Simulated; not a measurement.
# OsBa2Ru, RPBE: a self-consistent calculation at fixed positions

Program: an electronic-structure code (development build), plane waves with its own PAW datasets. The cell is a known structure type with other elements put in, at an estimated volume. It was generated, and needn't be a real material.

## Input

Lengths are in Å, energies in eV and positions fractional. Keys for the starting density, mixing and convergence are left out.

```yaml
crystal:
  lattice:
    - [4.26719552, 0.0, 0.0]
    - [-2.13359725, 3.69550152, 0.0]
    - [0.0, -2.46366361, 7.24024069]
  atoms:
    - { symbol: Os, position: [0.5, 0.0, 0.5] }
    - { symbol: Ba, position: [0.24004, 0.48008, 0.72012] }
    - { symbol: Ba, position: [0.75996, 0.51992, 0.27988] }
    - { symbol: Ru, position: [0.0, 0.0, 0.0] }
kpoints:
  mp_grid: { grid: [5, 5, 3], shift: [0.0, 0.5, 0.5] }
magnetization:
  spin_polarized: false
scf:
  occupations: { method: fermi_dirac }
  lower_state_search: "off"
hamiltonian:
  pseudopotentials: { kind: paw }
  xc: rpbe
basis:
  ecutwfc: 420
```

## Result

- Free energy: -29195.2665 eV per cell, -7298.8166 eV per atom (its zero depends on the PAW datasets)
- Energy extrapolated to zero smearing: -29195.0880 eV per cell
- Valence electrons: 52
- k-points at the start of the run: 24
- Spin: not polarised

Electrons near each atom are the smooth valence density's integral over a sphere (radii in Å: Os 1.40, Ba 1.40, Ru 1.40). The spheres may overlap, only waves up to 11 Å⁻¹ are summed, and the values aren't ionic charges.

| Atom | Electrons |
|---|---|
| Os 1 | 14.84 |
| Ba 2 | 7.56 |
| Ba 3 | 7.56 |
| Ru 4 | 14.81 |

Long-wave Fourier components of the smooth valence density, as its integral over the cell times exp(-iG·r), in electrons:

| h k l | d, Å | Re | Im |
|---|---|---|---|
| 0 0 1 | 7.240 | -2.93 | 0.00 |
| 1 -1 0 | 3.643 | 0.96 | 0.00 |
| 0 1 -1 | 3.643 | 0.95 | 0.00 |
| 1 0 0 | 3.643 | 0.96 | 0.00 |
| 0 0 2 | 3.620 | 13.4 | 0.00 |
| 0 1 0 | 3.498 | 12.8 | 0.00 |
| 1 0 -1 | 3.498 | 12.8 | 0.00 |
| 1 -1 1 | 3.498 | 12.8 | 0.00 |
| 0 1 -2 | 3.055 | 26.0 | 0.00 |
| 1 0 1 | 3.055 | 26.0 | 0.00 |
| 1 -1 -1 | 3.055 | 26.0 | 0.00 |
| 0 1 1 | 2.815 | 2.43 | 0.00 |
| 1 0 -2 | 2.815 | 2.43 | 0.00 |
| 1 -1 2 | 2.815 | 2.43 | 0.00 |

This state isn't known to be the ground state.
